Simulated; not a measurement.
# MnScF6, PBE +U: a self-consistent calculation at fixed positions

Program: an electronic-structure code (development build), plane waves with its own PAW datasets. The cell is a known structure type with other elements put in, then strained and with its atoms displaced. It was generated, and needn't be a real material.

## Input

Lengths are in Å, energies in eV and positions fractional. Keys for the starting density, mixing and convergence are left out.

```yaml
crystal:
  lattice:
    - [5.520518, 0.088253, 0.125168]
    - [-2.68383, 4.762339, -0.03306]
    - [0.060609, -3.173921, 4.82163]
  atoms:
    - { symbol: Mn, position: [0.497281, 0.002258, 0.502286] }
    - { symbol: Sc, position: [0.983715, 0.990643, 0.000935] }
    - { symbol: F, position: [0.34601, 0.485988, 0.246686] }
    - { symbol: F, position: [0.767167, 0.104737, 0.245128] }
    - { symbol: F, position: [0.131133, 0.889291, 0.233721] }
    - { symbol: F, position: [0.652492, 0.515777, 0.755771] }
    - { symbol: F, position: [0.237066, 0.891464, 0.751466] }
    - { symbol: F, position: [0.854393, 0.098238, 0.760372] }
kpoints:
  mp_grid: { grid: [4, 5, 4], shift: [0.0, 0.5, 0.0] }
magnetization:
  spin_polarized: true
scf:
  occupations: { method: fermi_dirac }
hamiltonian:
  pseudopotentials: { kind: paw }
  xc: pbe
  hubbard:
    projectors: all-electron-ortho-atomic
    sites: [{ species: Mn, l: d, u: 5.08, j: 0.94 }]
basis:
  ecutwfc: 420
```

## Result

- Free energy: -10890.7257 eV per cell, -1361.3407 eV per atom (its zero depends on the PAW datasets)
- Energy extrapolated to zero smearing: -10890.6972 eV per cell
- Valence electrons: 68
- k-points at the start of the run: 42
- Spin: collinear
- Total spin moment of the cell: about 4.0 μB

Electrons near each atom are the smooth valence density's integral over a sphere (radii in Å: Mn 1.40, Sc 1.40, F 0.96). The spheres may overlap, only waves up to 11 Å⁻¹ are summed, and the values aren't ionic charges. The spin moments are the program's own, from other spheres that don't overlap.

| Atom | Electrons | Spin moment, μB |
|---|---|---|
| Mn 1 | 13.69 | 3.80 |
| Sc 2 | 10.20 | 0.01 |
| F 3 | 6.64 | -0.11 |
| F 4 | 6.72 | -0.03 |
| F 5 | 6.70 | -0.01 |
| F 6 | 6.67 | -0.07 |
| F 7 | 6.68 | -0.05 |
| F 8 | 6.70 | -0.01 |

Eigenvalues of the Hubbard occupation matrices (spin up; spin down):

- Mn 1 3d: 0.57 0.97 1.00 1.00 1.00; 0.03 0.03 0.04 0.09 0.13

Long-wave Fourier components of the smooth valence density, as its integral over the cell times exp(-iG·r), in electrons:

| h k l | d, Å | Re | Im |
|---|---|---|---|
| 0 0 1 | 4.837 | -2.32 | 0.16 |
| 1 0 0 | 4.663 | -1.84 | 0.94 |
| 0 1 -1 | 4.546 | -2.02 | 0.37 |
| 1 -1 0 | 4.444 | -2.16 | 0.24 |
| 0 1 0 | 4.027 | 26.2 | 0.86 |
| 1 -1 1 | 4.018 | 26.5 | 0.04 |
| 1 0 -1 | 3.949 | 26.5 | 1.87 |
| 1 0 1 | 2.971 | 10.2 | 0.13 |
| 0 1 -2 | 2.880 | 8.87 | 0.75 |
| 1 -1 -1 | 2.831 | 9.41 | 0.79 |
| 1 1 -1 | 2.808 | 2.18 | 1.41 |
| 2 -1 0 | 2.757 | 1.13 | 1.33 |
| 1 -2 1 | 2.732 | 2.02 | 0.15 |
| 1 -1 2 | 2.510 | -6.00 | 0.08 |

This state isn't known to be the ground state.
